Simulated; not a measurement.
# Cm2Cl6, PBE: a self-consistent calculation at fixed positions

Program: an electronic-structure code (development build), plane waves with its own PAW datasets. The cell is strained, with displaced atoms. It was generated, and needn't be a real material.

## Input

Lengths are in Å, energies in eV and positions fractional. Keys for the starting density, mixing and convergence are left out.

```yaml
crystal:
  lattice:
    - [3.699378, 6.128428, 0.041332]
    - [-3.69313, 6.12482, -0.009374]
    - [0.028776, 0.010471, 4.136422]
  atoms:
    - { symbol: Cm, position: [0.317901, 0.316649, 0.272566] }
    - { symbol: Cm, position: [0.625803, 0.653925, 0.701808] }
    - { symbol: Cl, position: [0.433752, 0.833157, 0.211786] }
    - { symbol: Cl, position: [0.050522, 0.360744, 0.700697] }
    - { symbol: Cl, position: [0.745302, 0.370189, 0.260202] }
    - { symbol: Cl, position: [0.580902, 0.097468, 0.863165] }
    - { symbol: Cl, position: [0.909337, 0.687942, 0.181874] }
    - { symbol: Cl, position: [0.281407, 0.621004, 0.68894] }
kpoints:
  mp_grid: { grid: [3, 3, 4], shift: [0.5, 0.0, 0.0] }
magnetization:
  spin_polarized: false
scf:
  occupations: { method: fermi_dirac }
  lower_state_search: "off"
hamiltonian:
  pseudopotentials: { kind: paw }
  xc: pbe
basis:
  ecutwfc: 420
```

## Result

- Free energy: -38869.2587 eV per cell, -4858.6573 eV per atom (its zero depends on the PAW datasets)
- Energy extrapolated to zero smearing: -38868.5777 eV per cell
- Valence electrons: 78
- k-points at the start of the run: 19
- Spin: not polarised

Electrons near each atom are the smooth valence density's integral over a sphere (radii in Å: Cm 1.40, Cl 1.28). The spheres may overlap, only waves up to 11 Å⁻¹ are summed, and the values aren't ionic charges.

| Atom | Electrons |
|---|---|
| Cm 1 | 15.51 |
| Cm 2 | 15.61 |
| Cl 3 | 6.42 |
| Cl 4 | 6.35 |
| Cl 5 | 6.28 |
| Cl 6 | 6.31 |
| Cl 7 | 6.24 |
| Cl 8 | 6.30 |

Long-wave Fourier components of the smooth valence density, as its integral over the cell times exp(-iG·r), in electrons:

| h k l | d, Å | Re | Im |
|---|---|---|---|
| 1 0 0 | 6.332 | -18.1 | -0.96 |
| 0 1 0 | 6.327 | -21.4 | 1.16 |
| 1 1 0 | 6.127 | -16.5 | -4.26 |
| 0 0 1 | 4.136 | -2.74 | -1.66 |
| 1 -1 0 | 3.696 | 8.61 | 4.47 |
| 2 1 0 | 3.576 | 14.5 | 7.98 |
| 1 2 0 | 3.574 | 16.4 | 10.0 |
| 1 0 1 | 3.486 | -8.95 | 0.63 |
| 0 1 -1 | 3.477 | 19.0 | 1.71 |
| 0 1 1 | 3.447 | -5.40 | -2.25 |
| 1 0 -1 | 3.440 | 9.21 | 4.63 |
| 1 1 1 | 3.436 | 9.18 | 8.55 |
| 1 1 -1 | 3.420 | -12.2 | 0.38 |
| 2 0 0 | 3.166 | -4.71 | -0.49 |

This state isn't known to be the ground state.
